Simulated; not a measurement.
# AgFCH3, a composed functional: a self-consistent calculation at fixed positions

Program: an electronic-structure code (development build), plane waves with its own PAW datasets. The system is an isolated atom, molecule or cluster in a periodic box.

## Input

Lengths are in Å, energies in eV and positions fractional. Keys for the starting density, mixing and convergence are left out.

```yaml
crystal:
  lattice:
    - [13.445574, 0.0, 0.0]
    - [0.0, 13.586354, 0.0]
    - [0.0, 0.0, 13.281711]
  atoms:
    - { symbol: Ag, position: [0.529097341, 0.473364184, 0.529898529] }
    - { symbol: F, position: [0.610103068, 0.385856866, 0.605292704] }
    - { symbol: C, position: [0.432898585, 0.566723996, 0.445312519] }
    - { symbol: H, position: [0.398881439, 0.52308561, 0.394707296] }
    - { symbol: H, position: [0.389896932, 0.614143134, 0.498481856] }
    - { symbol: H, position: [0.487988366, 0.613382284, 0.400324874] }
kpoints:
  mp_grid: { grid: [1, 1, 1], shift: [0, 0, 0] }
magnetization:
  spin_polarized: true
scf:
  occupations: { method: gaussian, width: 0.0877 }
hamiltonian:
  pseudopotentials: { kind: paw }
  xc: { preset: r2scan0, exx: 0.232 }
basis:
  ecutwfc: 500
```

## Result

- Free energy: -8708.7557 eV per cell, -1451.4593 eV per atom (its zero depends on the PAW datasets)
- Valence electrons: 33
- k-points at the start of the run: 1
- Spin: collinear
- Total spin moment of the cell: about 1.0 μB

Electrons near each atom are the smooth valence density's integral over a sphere (radii in Å: Ag 1.40, F 0.96, C 1.06, H 0.66). The spheres may overlap, only waves up to 11 Å⁻¹ are summed, and the values aren't ionic charges. The spin moments are the program's own, from other spheres that don't overlap.

| Atom | Electrons | Spin moment, μB |
|---|---|---|
| Ag 1 | 18.17 | 0.10 |
| F 2 | 6.76 | -0.03 |
| C 3 | 4.33 | 0.08 |
| H 4 | 0.98 | 0.00 |
| H 5 | 0.83 | 0.00 |
| H 6 | 0.81 | 0.00 |

Long-wave Fourier components of the smooth valence density, as its integral over the cell times exp(-iG·r), in electrons:

| h k l | d, Å | Re | Im |
|---|---|---|---|
| 0 1 0 | 13.586 | -29.4 | -4.92 |
| 1 0 0 | 13.446 | -29.6 | 5.18 |
| 0 0 1 | 13.282 | -29.8 | 5.47 |
| 1 1 0 | 9.557 | 31.4 | -0.22 |
| 1 -1 0 | 9.557 | 21.9 | -8.20 |
| 0 1 1 | 9.498 | 31.3 | -0.48 |
| 0 1 -1 | 9.498 | 22.4 | 8.49 |
| 1 0 1 | 9.449 | 22.6 | -8.80 |
| 1 0 -1 | 9.449 | 31.3 | 0.25 |
| 1 1 1 | 7.757 | -28.5 | 5.69 |
| 1 1 -1 | 7.757 | -28.3 | -5.23 |
| 1 -1 1 | 7.757 | -13.3 | 9.02 |
| 1 -1 -1 | 7.757 | -27.7 | 4.73 |
| 0 2 0 | 6.793 | 20.7 | 7.86 |

This state isn't known to be the ground state.
